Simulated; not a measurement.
# O7SrNb2Li2Ni, a composed functional: a self-consistent calculation at fixed positions

Program: an electronic-structure code (development build), plane waves with its own PAW datasets. The cell is a crystal's, with a point defect. It was generated, and needn't be a real material.

## Input

Lengths are in Å, energies in eV and positions fractional. Keys for the starting density, mixing and convergence are left out.

```yaml
crystal:
  lattice:
    - [-2.852796, 2.896118, 0.028993]
    - [2.828286, 0.06875, 9.106632]
    - [2.809461, 2.85284, 0.027228]
  atoms:
    - { symbol: O, position: [0.27641, 0.568494, 0.719327] }
    - { symbol: O, position: [0.702233, 0.430129, 0.278786] }
    - { symbol: Sr, position: [0.989304, 0.005014, 0.007472] }
    - { symbol: O, position: [0.51576, 0.002645, 0.490508] }
    - { symbol: Nb, position: [0.384179, 0.759598, 0.597436] }
    - { symbol: Nb, position: [0.637257, 0.232657, 0.372207] }
    - { symbol: Li, position: [0.241495, 0.508486, 0.229491] }
    - { symbol: Li, position: [0.748466, 0.492599, 0.728025] }
    - { symbol: O, position: [0.100627, 0.214948, 0.392746] }
    - { symbol: O, position: [0.401603, 0.786392, 0.116062] }
    - { symbol: O, position: [0.883867, 0.789651, 0.618498] }
    - { symbol: O, position: [0.601676, 0.217476, 0.880903] }
    - { symbol: Ni, position: [0.193948, 0.334339, 0.847962] }
kpoints:
  mp_grid: { grid: [5, 2, 5], shift: [0.0, 0.0, 0.0] }
magnetization:
  spin_polarized: false
scf:
  occupations: { method: methfessel_paxton, width: 0.0355 }
  lower_state_search: "off"
hamiltonian:
  pseudopotentials: { kind: paw }
  xc: { exchange: r2scan, correlation: pbe }
total_charge: 1
basis:
  ecutwfc: 500
```

## Result

- Free energy: -22939.4277 eV per cell, -1764.5714 eV per atom (its zero depends on the PAW datasets)
- Energy extrapolated to zero smearing: -22939.4272 eV per cell
- Valence electrons: 101
- k-points at the start of the run: 26
- Spin: not polarised

Electrons near each atom are the smooth valence density's integral over a sphere (radii in Å: O 0.95, Sr 1.40, Nb 1.40, Li 1.40, Ni 1.38). The spheres may overlap, only waves up to 11 Å⁻¹ are summed, and the values aren't ionic charges.

| Atom | Electrons |
|---|---|
| O 1 | 5.90 |
| O 2 | 5.81 |
| Sr 3 | 7.97 |
| O 4 | 5.70 |
| Nb 5 | 12.10 |
| Nb 6 | 12.14 |
| Li 7 | 3.13 |
| Li 8 | 3.13 |
| O 9 | 5.79 |
| O 10 | 5.78 |
| O 11 | 5.73 |
| O 12 | 5.80 |
| Ni 13 | 17.38 |

Long-wave Fourier components of the smooth valence density, as its integral over the cell times exp(-iG·r), in electrons:

| h k l | d, Å | Re | Im |
|---|---|---|---|
| 0 1 0 | 9.106 | -2.78 | -15.2 |
| 0 2 0 | 4.553 | -21.5 | 12.8 |
| 1 0 0 | 3.979 | -8.28 | -12.0 |
| 1 -1 0 | 3.955 | -4.32 | 14.1 |
| 0 1 1 | 3.921 | -6.99 | -15.4 |
| 0 0 1 | 3.899 | -5.16 | 10.7 |
| 1 1 0 | 3.400 | 1.83 | 3.13 |
| 0 2 1 | 3.363 | 1.09 | 2.04 |
| 1 -2 0 | 3.355 | 1.50 | 2.34 |
| 0 1 -1 | 3.322 | -0.39 | -1.15 |
| 0 3 0 | 3.035 | 2.26 | -0.90 |
| 1 0 1 | 2.874 | 21.9 | -3.29 |
| 1 -1 -1 | 2.831 | 21.8 | -3.26 |
| 1 1 1 | 2.756 | -10.0 | -9.52 |

This state isn't known to be the ground state.
